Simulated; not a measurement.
# Co3B2U, r2SCAN: a self-consistent calculation at fixed positions

Program: an electronic-structure code (development build), plane waves with its own PAW datasets. The cell matches entry 1510626 of the Crystallography Open Database, at 1.036 times its volume per atom.

## Input

Lengths are in Å, energies in eV and positions fractional. Keys for the starting density, mixing and convergence are left out.

```yaml
crystal:
  lattice:
    - [5.01426402, 0.0, 0.0]
    - [-2.50713201, 4.3424781, 0.0]
    - [0.0, 0.0, 3.10811523]
  atoms:
    - { symbol: Co, position: [0.5, 0.0, 0.5], spin: 3.0 }
    - { symbol: Co, position: [0.5, 0.5, 0.5], spin: 3.0 }
    - { symbol: Co, position: [0.0, 0.5, 0.5], spin: 3.0 }
    - { symbol: B, position: [0.3333, 0.6667, 0.0] }
    - { symbol: B, position: [0.6666, 0.3333, 0.0] }
    - { symbol: U, position: [0.0, 0.0, 0.0], spin: -2.0 }
  symmetry: { detect: false, time_reversal: true }
kpoints:
  mp_grid: { grid: [4, 4, 6], shift: [0.0, 0.0, 0.5] }
magnetization:
  spin_polarized: true
scf:
  occupations: { method: fermi_dirac }
  lower_state_search: "off"
hamiltonian:
  pseudopotentials: { kind: paw }
  xc: r2scan
basis:
  ecutwfc: 500
```

## Result

- Free energy: -29808.8830 eV per cell, -4968.1472 eV per atom (its zero depends on the PAW datasets)
- Energy extrapolated to zero smearing: -29808.8349 eV per cell
- Valence electrons: 71
- k-points at the start of the run: 48
- Spin: collinear
- Total spin moment of the cell: about -1.5 μB

Electrons near each atom are the smooth valence density's integral over a sphere (radii in Å: Co 1.39, B 1.15, U 1.40). The spheres may overlap, only waves up to 11 Å⁻¹ are summed, and the values aren't ionic charges. The spin moments are the program's own, from other spheres that don't overlap.

| Atom | Electrons | Spin moment, μB |
|---|---|---|
| Co 1 | 17.36 | 0.24 |
| Co 2 | 17.36 | 0.24 |
| Co 3 | 17.36 | 0.24 |
| B 4 | 2.92 | 0.00 |
| B 5 | 2.92 | 0.00 |
| U 6 | 10.92 | -1.81 |

Long-wave Fourier components of the smooth valence density, as the integral over the cell of the density times exp(-iG·r), in electrons:

| h k l | d, Å | Re | Im |
|---|---|---|---|
| 1 0 0 | 4.343 | -7.98 | 0.00 |
| 1 -1 0 | 4.343 | -7.98 | 0.00 |
| 0 1 0 | 4.343 | -7.98 | 0.00 |
| 0 0 1 | 3.108 | -29.9 | 0.00 |
| 1 0 1 | 2.527 | 14.3 | 0.00 |
| 1 0 -1 | 2.527 | 14.3 | 0.00 |
| 1 -1 1 | 2.527 | 14.3 | 0.00 |
| 1 -1 -1 | 2.527 | 14.3 | 0.00 |
| 0 1 1 | 2.527 | 14.3 | 0.00 |
| 0 1 -1 | 2.527 | 14.3 | 0.00 |
| 2 -1 0 | 2.507 | -5.74 | 0.00 |
| 1 1 0 | 2.507 | -5.74 | 0.00 |
| 1 -2 0 | 2.507 | -5.74 | 0.00 |
| 2 0 0 | 2.171 | 32.6 | 0.00 |

This state isn't known to be the ground state. An open f shell has many self-consistent states, and a run often ends in a higher one.
